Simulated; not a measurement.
# PtCl4K2, a composed functional: a self-consistent calculation at fixed positions

Program: an electronic-structure code (development build), plane waves with its own PAW datasets. The cell is a known structure type with other elements put in, then strained and with its atoms displaced. It was generated, and needn't be a real material.

## Input

Lengths are in Å, energies in eV and positions fractional. Keys for the starting density, mixing and convergence are left out.

```yaml
crystal:
  lattice:
    - [7.258451, 0.049392, 0.14476]
    - [0.049392, 6.929981, 0.187848]
    - [0.084186, 0.109245, 4.011877]
  atoms:
    - { symbol: Pt, position: [0.996255, 0.003305, 0.997051] }
    - { symbol: Cl, position: [0.231532, 0.227896, 0.006583] }
    - { symbol: Cl, position: [0.760123, 0.243244, 0.012767] }
    - { symbol: Cl, position: [0.779691, 0.776562, 0.01925] }
    - { symbol: Cl, position: [0.225936, 0.767377, 0.027768] }
    - { symbol: K, position: [0.492489, 0.006118, 0.505108] }
    - { symbol: K, position: [0.991451, 0.486775, 0.466869] }
kpoints:
  mp_grid: { grid: [2, 2, 3], shift: [0, 0, 0] }
magnetization:
  spin_polarized: false
scf:
  occupations: { method: fermi_dirac }
hamiltonian:
  pseudopotentials: { kind: paw }
  xc:
    exchange: hjs_pbesol
    correlation: pbesol
    exx: { coeff: 0.162, omega: 0.179 }
basis:
  ecutwfc: 420
```

## Result

The hybrid ran on the mesh above. Its free energy and density were then corrected to a 3×3×5 mesh, by adding the change that a PBEsol run showed between the two meshes.

- Free energy: -19718.9280 eV per cell, -2816.9897 eV per atom (its zero depends on the PAW datasets)
- Valence electrons: 64
- k-points at the start of the run: 8
- Spin: not polarised

Electrons near each atom are the smooth valence density's integral over a sphere (radii in Å: Pt 1.40, Cl 1.28, K 1.40). The spheres may overlap, only waves up to 11 Å⁻¹ are summed, and the values aren't ionic charges.

| Atom | Electrons |
|---|---|
| Pt 1 | 17.10 |
| Cl 2 | 6.28 |
| Cl 3 | 6.25 |
| Cl 4 | 6.33 |
| Cl 5 | 6.26 |
| K 6 | 7.82 |
| K 7 | 7.83 |

Long-wave Fourier components of the smooth valence density, as its integral over the cell times exp(-iG·r), in electrons:

| h k l | d, Å | Re | Im |
|---|---|---|---|
| 1 0 0 | 7.253 | 19.6 | 0.42 |
| 0 1 0 | 6.922 | 19.1 | -1.35 |
| 1 1 0 | 5.039 | 1.41 | -0.34 |
| 1 -1 0 | 4.977 | 1.06 | -0.81 |
| 0 0 1 | 4.005 | 19.9 | -2.83 |
| 2 0 0 | 3.627 | 7.21 | 1.62 |
| 1 0 1 | 3.567 | 14.6 | -1.15 |
| 0 1 1 | 3.550 | 14.7 | 1.69 |
| 0 2 0 | 3.461 | 7.12 | 0.78 |
| 1 0 -1 | 3.448 | 14.2 | 1.65 |
| 0 1 -1 | 3.388 | 12.9 | -1.04 |
| 1 1 1 | 3.243 | 22.3 | 2.01 |
| 2 1 0 | 3.229 | 9.34 | -0.06 |
| 2 -1 0 | 3.196 | 10.4 | 1.02 |

This state isn't known to be the ground state.
